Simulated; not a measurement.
# Tb3In2, PBE: a self-consistent calculation at fixed positions

Program: an electronic-structure code (development build), plane waves with its own PAW datasets. The cell is a known structure type with other elements put in, at an estimated volume. It was generated, and needn't be a real material.

## Input

Lengths are in Å, energies in eV and positions fractional. Keys for the starting density, mixing and convergence are left out.

```yaml
crystal:
  lattice:
    - [2.07711454, 3.59766417, 0.0]
    - [-2.07711454, 3.59766417, 0.0]
    - [-2.07711454, 1.19921802, 10.05562261]
  atoms:
    - { symbol: Tb, position: [0.401, 0.198, 0.203], spin: 6.0 }
    - { symbol: Tb, position: [0.599, 0.802, 0.797], spin: 6.0 }
    - { symbol: In, position: [0.222, 0.556, 0.666] }
    - { symbol: In, position: [0.778, 0.444, 0.334] }
    - { symbol: Tb, position: [0.0, 0.0, 0.0], spin: 6.0 }
kpoints:
  mp_grid: { grid: [5, 5, 2], shift: [0.0, 0.0, 0.5] }
magnetization:
  spin_polarized: true
scf:
  occupations: { method: fermi_dirac }
hamiltonian:
  pseudopotentials: { kind: paw }
  xc: pbe
basis:
  ecutwfc: 420
```

## Result

- Free energy: -41022.9036 eV per cell, -8204.5807 eV per atom (its zero depends on the PAW datasets)
- Energy extrapolated to zero smearing: -41022.5613 eV per cell
- Valence electrons: 83
- k-points at the start of the run: 25 (the crystal's symmetry wasn't imposed)
- Spin: collinear
- Total spin moment of the cell: about 18.8 μB

Electrons near each atom are the smooth valence density's integral over a sphere (radii in Å: Tb 1.40, In 1.40). The spheres may overlap, only waves up to 11 Å⁻¹ are summed, and the values aren't ionic charges. The spin moments are the program's own, from other spheres that don't overlap.

| Atom | Electrons | Spin moment, μB |
|---|---|---|
| Tb 1 | 17.04 | 5.92 |
| Tb 2 | 17.04 | 5.92 |
| In 3 | 11.60 | 0.01 |
| In 4 | 11.60 | 0.01 |
| Tb 5 | 16.91 | 6.11 |

Long-wave Fourier components of the smooth valence density, as its integral over the cell times exp(-iG·r), in electrons:

| h k l | d, Å | Re | Im |
|---|---|---|---|
| 0 0 1 | 10.056 | 16.1 | 0.00 |
| 0 0 2 | 5.028 | -20.5 | 0.00 |
| 0 1 1 | 3.572 | -5.08 | 0.00 |
| 1 0 0 | 3.572 | -5.08 | 0.00 |
| 1 1 0 | 3.572 | -5.08 | 0.00 |
| 0 1 0 | 3.499 | 5.04 | 0.00 |
| 1 0 -1 | 3.499 | 5.04 | 0.00 |
| 1 1 1 | 3.499 | 5.04 | 0.00 |
| 0 0 3 | 3.352 | 9.58 | 0.00 |
| 0 1 2 | 3.247 | 5.08 | 0.00 |
| 1 0 1 | 3.247 | 5.08 | 0.00 |
| 1 1 -1 | 3.247 | 5.08 | 0.00 |
| 0 1 -1 | 3.090 | 47.0 | 0.00 |
| 1 0 -2 | 3.090 | 47.0 | 0.00 |

This state isn't known to be the ground state. An open f shell has many self-consistent states, and a run often ends in a higher one.
